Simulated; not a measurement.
# Li3TbBi2, PBE: a self-consistent calculation at fixed positions

Program: an electronic-structure code (development build), plane waves with its own PAW datasets. The cell is strained, with displaced atoms. It was generated, and needn't be a real material.

## Input

Lengths are in Å, energies in eV and positions fractional. Keys for the starting density, mixing and convergence are left out.

```yaml
crystal:
  lattice:
    - [4.580502, 0.010199, -0.016013]
    - [-2.281418, 3.992586, -0.003396]
    - [-0.025352, -0.020845, 7.238609]
  atoms:
    - { symbol: Li, position: [0.284854, 0.625932, 0.649742] }
    - { symbol: Li, position: [0.620504, 0.291442, 0.378399] }
    - { symbol: Li, position: [0.877058, 0.913016, 0.516767] }
    - { symbol: Tb, position: [0.021157, 0.055429, 0.974189] }
    - { symbol: Bi, position: [0.332106, 0.630528, 0.267156] }
    - { symbol: Bi, position: [0.692216, 0.336861, 0.77164] }
kpoints:
  mp_grid: { grid: [5, 5, 3], shift: [0.0, 0.0, 0.0] }
magnetization:
  spin_polarized: false
scf:
  occupations: { method: fermi_dirac }
  lower_state_search: "off"
hamiltonian:
  pseudopotentials: { kind: paw }
  xc: pbe
basis:
  ecutwfc: 420
```

## Result

- Free energy: -35349.1058 eV per cell, -5891.5176 eV per atom (its zero depends on the PAW datasets)
- Energy extrapolated to zero smearing: -35348.6735 eV per cell
- Valence electrons: 58
- k-points at the start of the run: 38
- Spin: not polarised

Electrons near each atom are the smooth valence density's integral over a sphere (radii in Å: Li 1.40, Tb 1.40, Bi 1.40). The spheres may overlap, only waves up to 11 Å⁻¹ are summed, and the values aren't ionic charges.

| Atom | Electrons |
|---|---|
| Li 1 | 2.90 |
| Li 2 | 2.82 |
| Li 3 | 2.65 |
| Tb 4 | 16.88 |
| Bi 5 | 13.01 |
| Bi 6 | 13.13 |

Long-wave Fourier components of the smooth valence density, as its integral over the cell times exp(-iG·r), in electrons:

| h k l | d, Å | Re | Im |
|---|---|---|---|
| 0 0 1 | 7.238 | 11.1 | 3.28 |
| 0 1 0 | 3.998 | 0.47 | -5.49 |
| 1 0 0 | 3.982 | 4.57 | -0.31 |
| 1 -1 0 | 3.967 | 4.08 | 5.08 |
| 0 0 2 | 3.619 | -4.52 | 8.49 |
| 0 1 -1 | 3.508 | -1.12 | -9.55 |
| 1 0 -1 | 3.502 | 26.5 | -5.08 |
| 0 1 1 | 3.491 | 24.1 | -3.81 |
| 1 -1 -1 | 3.483 | -1.46 | 1.48 |
| 1 0 1 | 3.476 | -1.22 | 3.26 |
| 1 -1 1 | 3.474 | 24.1 | -0.23 |
| 0 1 -2 | 2.691 | 14.6 | -3.94 |
| 1 0 -2 | 2.690 | 19.5 | -0.76 |
| 1 -1 -2 | 2.678 | 15.4 | -0.59 |

This state isn't known to be the ground state.
